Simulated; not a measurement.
# P4Ba2B4, PBE0: a self-consistent calculation at fixed positions

Program: an electronic-structure code (development build), plane waves with its own PAW datasets. The cell is a known structure type with other elements put in, then strained and with its atoms displaced. It was generated, and needn't be a real material.

## Input

Lengths are in Å, energies in eV and positions fractional. Keys for the starting density, mixing and convergence are left out.

```yaml
crystal:
  lattice:
    - [0.129124, 4.871692, 3.397689]
    - [-0.124006, -4.810157, 3.301116]
    - [5.600292, 0.112939, -3.344842]
  atoms:
    - { symbol: P, position: [0.414261, 0.396144, 0.709166] }
    - { symbol: P, position: [0.597074, 0.603051, 0.301698] }
    - { symbol: P, position: [0.332942, 0.895331, 0.756522] }
    - { symbol: P, position: [0.116154, 0.602204, 0.249021] }
    - { symbol: Ba, position: [0.971008, 0.986159, 0.948858] }
    - { symbol: Ba, position: [0.789959, 0.278926, 0.479283] }
    - { symbol: B, position: [0.340656, 0.681715, 0.024362] }
    - { symbol: B, position: [0.633715, 0.305589, 0.973175] }
    - { symbol: B, position: [0.460276, 0.628092, 0.551657] }
    - { symbol: B, position: [0.002291, 0.858105, 0.459154] }
kpoints:
  mp_grid: { grid: [2, 3, 2], shift: [0, 0, 0] }
magnetization:
  spin_polarized: false
scf:
  occupations: { method: fermi_dirac, width: 0.1397 }
hamiltonian:
  pseudopotentials: { kind: paw }
  xc: pbe0
basis:
  ecutwfc: 420
```

## Result

The hybrid ran on the mesh above. Its free energy and density were then corrected to a 4×4×3 mesh, by adding the change that a PBE run showed between the two meshes.

- Free energy: -15552.0730 eV per cell, -1555.2073 eV per atom (its zero depends on the PAW datasets)
- Valence electrons: 52
- k-points at the start of the run: 8
- Spin: not polarised

Electrons near each atom are the smooth valence density's integral over a sphere (radii in Å: P 1.39, Ba 1.40, B 1.15). The spheres may overlap, only waves up to 11 Å⁻¹ are summed, and the values aren't ionic charges.

| Atom | Electrons |
|---|---|
| P 1 | 4.62 |
| P 2 | 4.77 |
| P 3 | 4.62 |
| P 4 | 4.51 |
| Ba 5 | 7.43 |
| Ba 6 | 7.42 |
| B 7 | 2.34 |
| B 8 | 2.50 |
| B 9 | 2.92 |
| B 10 | 2.65 |

Long-wave Fourier components of the smooth valence density, as its integral over the cell times exp(-iG·r), in electrons:

| h k l | d, Å | Re | Im |
|---|---|---|---|
| 0 0 1 | 5.597 | -2.16 | 1.57 |
| 1 0 0 | 5.038 | 0.38 | 1.54 |
| 0 1 -1 | 4.962 | 3.77 | -3.31 |
| 1 0 -1 | 4.918 | -1.16 | -0.99 |
| 0 1 0 | 4.851 | -2.13 | 1.67 |
| 1 -1 0 | 4.835 | 0.52 | -0.14 |
| 1 -1 1 | 3.756 | 4.95 | 2.37 |
| 1 -1 -1 | 3.569 | 2.55 | -2.35 |
| 1 1 -1 | 3.349 | 0.14 | 0.89 |
| 1 0 1 | 3.142 | 4.06 | -5.27 |
| 0 1 -2 | 3.122 | 3.57 | -6.81 |
| 1 0 -2 | 3.055 | 7.46 | 2.65 |
| 0 1 1 | 3.040 | 5.74 | 5.13 |
| 1 1 0 | 2.875 | 10.9 | -0.04 |

This state isn't known to be the ground state.
